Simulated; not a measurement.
# Ag2Sn2, a composed functional: a self-consistent calculation at fixed positions

Program: an electronic-structure code (development build), plane waves with its own PAW datasets. The cell is a known structure type with other elements put in, at an estimated volume. It was generated, and needn't be a real material.

## Input

Lengths are in Å, energies in eV and positions fractional. Keys for the starting density, mixing and convergence are left out.

```yaml
crystal:
  lattice:
    - [4.756029, 0.0, 0.0]
    - [0.0, 4.756029, 0.0]
    - [0.0, 0.0, 4.07035]
  atoms:
    - { symbol: Ag, position: [0.5, 0.5, 0.0] }
    - { symbol: Sn, position: [0.0, 0.5, 0.5] }
    - { symbol: Sn, position: [0.5, 0.0, 0.5] }
    - { symbol: Ag, position: [0.0, 0.0, 0.0] }
kpoints:
  mp_grid: { grid: [4, 4, 5], shift: [0.0, 0.0, 0.0] }
magnetization:
  spin_polarized: false
scf:
  occupations: { method: gaussian, width: 0.1912 }
  lower_state_search: "off"
hamiltonian:
  pseudopotentials: { kind: paw }
  xc:
    exchange: { pbe: { weight: 1.0, kappa: 1.15, mu: 0.1872 } }
    correlation: pbe
basis:
  ecutwfc: 420
```

## Result

- Free energy: -27138.2006 eV per cell, -6784.5501 eV per atom (its zero depends on the PAW datasets)
- Energy extrapolated to zero smearing: -27138.1815 eV per cell
- Valence electrons: 66
- k-points at the start of the run: 18
- Spin: not polarised

Electrons near each atom are the smooth valence density's integral over a sphere (radii in Å: Ag 1.40, Sn 1.40). The spheres may overlap, only waves up to 11 Å⁻¹ are summed, and the values aren't ionic charges.

| Atom | Electrons |
|---|---|
| Ag 1 | 17.96 |
| Sn 2 | 12.11 |
| Sn 3 | 12.11 |
| Ag 4 | 17.96 |

Long-wave Fourier components of the smooth valence density, as its integral over the cell times exp(-iG·r), in electrons:

| h k l | d, Å | Re | Im |
|---|---|---|---|
| 0 0 1 | 4.070 | 9.92 | 0.00 |
| 1 1 0 | 3.363 | 9.42 | 0.00 |
| 1 -1 0 | 3.363 | 9.42 | 0.00 |
| 1 1 1 | 2.593 | 36.5 | 0.00 |
| 1 1 -1 | 2.593 | 36.5 | 0.00 |
| 1 -1 1 | 2.593 | 36.5 | 0.00 |
| 1 -1 -1 | 2.593 | 36.5 | 0.00 |
| 0 2 0 | 2.378 | 33.4 | 0.00 |
| 2 0 0 | 2.378 | 33.4 | 0.00 |
| 0 2 1 | 2.053 | 6.51 | 0.00 |
| 0 2 -1 | 2.053 | 6.51 | 0.00 |
| 2 0 1 | 2.053 | 6.51 | 0.00 |
| 2 0 -1 | 2.053 | 6.51 | 0.00 |
| 0 0 2 | 2.035 | 27.8 | 0.00 |

This state isn't known to be the ground state.
